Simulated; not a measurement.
# Pr3InO, PBE: a self-consistent calculation at fixed positions

Program: an electronic-structure code (development build), plane waves with its own PAW datasets. The cell is strained, with displaced atoms. It was generated, and needn't be a real material.

## Input

Lengths are in Å, energies in eV and positions fractional. Keys for the starting density, mixing and convergence are left out.

```yaml
crystal:
  lattice:
    - [4.959121, -0.027409, -0.020466]
    - [-0.027409, 4.963437, -0.048818]
    - [-0.020466, -0.048818, 4.993788]
  atoms:
    - { symbol: Pr, position: [0.009901, 0.496933, 0.502268] }
    - { symbol: Pr, position: [0.500501, 0.996929, 0.507197] }
    - { symbol: Pr, position: [0.500846, 0.503281, 0.993721] }
    - { symbol: In, position: [0.017303, 0.007598, 0.008181] }
    - { symbol: O, position: [0.497918, 0.504829, 0.506598] }
kpoints:
  mp_grid: { grid: [4, 4, 4], shift: [0.0, 0.0, 0.0] }
magnetization:
  spin_polarized: false
scf:
  occupations: { method: fermi_dirac }
  lower_state_search: "off"
hamiltonian:
  pseudopotentials: { kind: paw }
  xc: pbe
basis:
  ecutwfc: 420
```

## Result

- Free energy: -26971.9355 eV per cell, -5394.3871 eV per atom (its zero depends on the PAW datasets)
- Energy extrapolated to zero smearing: -26971.3647 eV per cell
- Valence electrons: 58
- k-points at the start of the run: 36
- Spin: not polarised

Electrons near each atom are the smooth valence density's integral over a sphere (radii in Å: Pr 1.40, In 1.40, O 0.95). The spheres may overlap, only waves up to 11 Å⁻¹ are summed, and the values aren't ionic charges.

| Atom | Electrons |
|---|---|
| Pr 1 | 10.50 |
| Pr 2 | 10.50 |
| Pr 3 | 10.50 |
| In 4 | 11.49 |
| O 5 | 5.66 |

Long-wave Fourier components of the smooth valence density, as its integral over the cell times exp(-iG·r), in electrons:

| h k l | d, Å | Re | Im |
|---|---|---|---|
| 0 0 1 | 4.993 | -4.11 | 0.61 |
| 0 1 0 | 4.963 | -4.10 | -0.15 |
| 1 0 0 | 4.959 | -4.17 | -1.72 |
| 0 1 -1 | 3.555 | 6.65 | 0.29 |
| 1 0 -1 | 3.533 | 6.61 | 0.70 |
| 1 -1 0 | 3.527 | 6.62 | 0.51 |
| 1 0 1 | 3.504 | 6.52 | -1.55 |
| 1 1 0 | 3.488 | 6.51 | -1.41 |
| 0 1 1 | 3.486 | 6.56 | -1.12 |
| 1 -1 1 | 2.892 | 18.7 | -1.40 |
| 1 1 -1 | 2.886 | 18.7 | -1.04 |
| 1 -1 -1 | 2.870 | 18.6 | -0.80 |
| 1 1 1 | 2.833 | 18.0 | -1.59 |
| 0 0 2 | 2.497 | 22.4 | -1.14 |

This state isn't known to be the ground state.
